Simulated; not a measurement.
# NiMn3N, a composed functional: a self-consistent calculation at fixed positions

Program: an electronic-structure code (development build), plane waves with its own PAW datasets. The cell matches entry 1009044 of the Crystallography Open Database, at 1.012 times its volume per atom.

## Input

Lengths are in Å, energies in eV and positions fractional. Keys for the starting density, mixing and convergence are left out.

```yaml
crystal:
  lattice:
    - [3.901525, 0.0, 0.0]
    - [0.0, 3.901525, 0.0]
    - [0.0, 0.0, 3.901525]
  atoms:
    - { symbol: Ni, position: [0.0, 0.0, 0.0], spin: 2.0 }
    - { symbol: Mn, position: [0.0, 0.5, 0.5], spin: -4.5 }
    - { symbol: Mn, position: [0.5, 0.0, 0.5], spin: 4.5 }
    - { symbol: Mn, position: [0.5, 0.5, 0.0], spin: -4.5 }
    - { symbol: "N", position: [0.5, 0.5, 0.5] }
kpoints:
  mp_grid: { grid: [5, 5, 5], shift: [0, 0, 0] }
magnetization:
  spin_polarized: true
scf:
  occupations: { method: fermi_dirac }
hamiltonian:
  pseudopotentials: { kind: paw }
  xc:
    exchange: pbe
    correlation: pbe
    exx: { coeff: 0.431, omega: 0.132 }
basis:
  ecutwfc: 420
```

## Result

- Free energy: -17916.0306 eV per cell, -3583.2061 eV per atom (its zero depends on the PAW datasets)
- Energy extrapolated to zero smearing: -17916.0171 eV per cell
- Valence electrons: 68
- k-points at the start of the run: 18
- Spin: collinear
- Total spin moment of the cell: about -4.8 μB

Electrons near each atom are the smooth valence density's integral over a sphere (radii in Å: Ni 1.38, Mn 1.40, N 1.02). The spheres may overlap, only waves up to 11 Å⁻¹ are summed, and the values aren't ionic charges. The spin moments are the program's own, from other spheres that don't overlap.

| Atom | Electrons | Spin moment, μB |
|---|---|---|
| Ni 1 | 17.60 | -0.91 |
| Mn 2 | 14.78 | -3.63 |
| Mn 3 | 14.81 | 3.66 |
| Mn 4 | 14.78 | -3.63 |
| N 5 | 5.33 | 0.07 |

Long-wave Fourier components of the smooth valence density, as its integral over the cell times exp(-iG·r), in electrons:

| h k l | d, Å | Re | Im |
|---|---|---|---|
| 0 0 1 | 3.901 | -0.66 | 0.00 |
| 0 1 0 | 3.901 | -0.60 | 0.00 |
| 1 0 0 | 3.901 | -0.66 | 0.00 |
| 0 1 1 | 2.759 | 6.48 | 0.00 |
| 0 1 -1 | 2.759 | 6.48 | 0.00 |
| 1 0 1 | 2.759 | 6.43 | 0.00 |
| 1 0 -1 | 2.759 | 6.43 | 0.00 |
| 1 1 0 | 2.759 | 6.48 | 0.00 |
| 1 -1 0 | 2.759 | 6.48 | 0.00 |
| 1 1 1 | 2.252 | 34.1 | 0.00 |
| 1 1 -1 | 2.252 | 34.1 | 0.00 |
| 1 -1 1 | 2.252 | 34.1 | 0.00 |
| 1 -1 -1 | 2.252 | 34.1 | 0.00 |
| 0 0 2 | 1.951 | 34.4 | 0.00 |

This state isn't known to be the ground state.
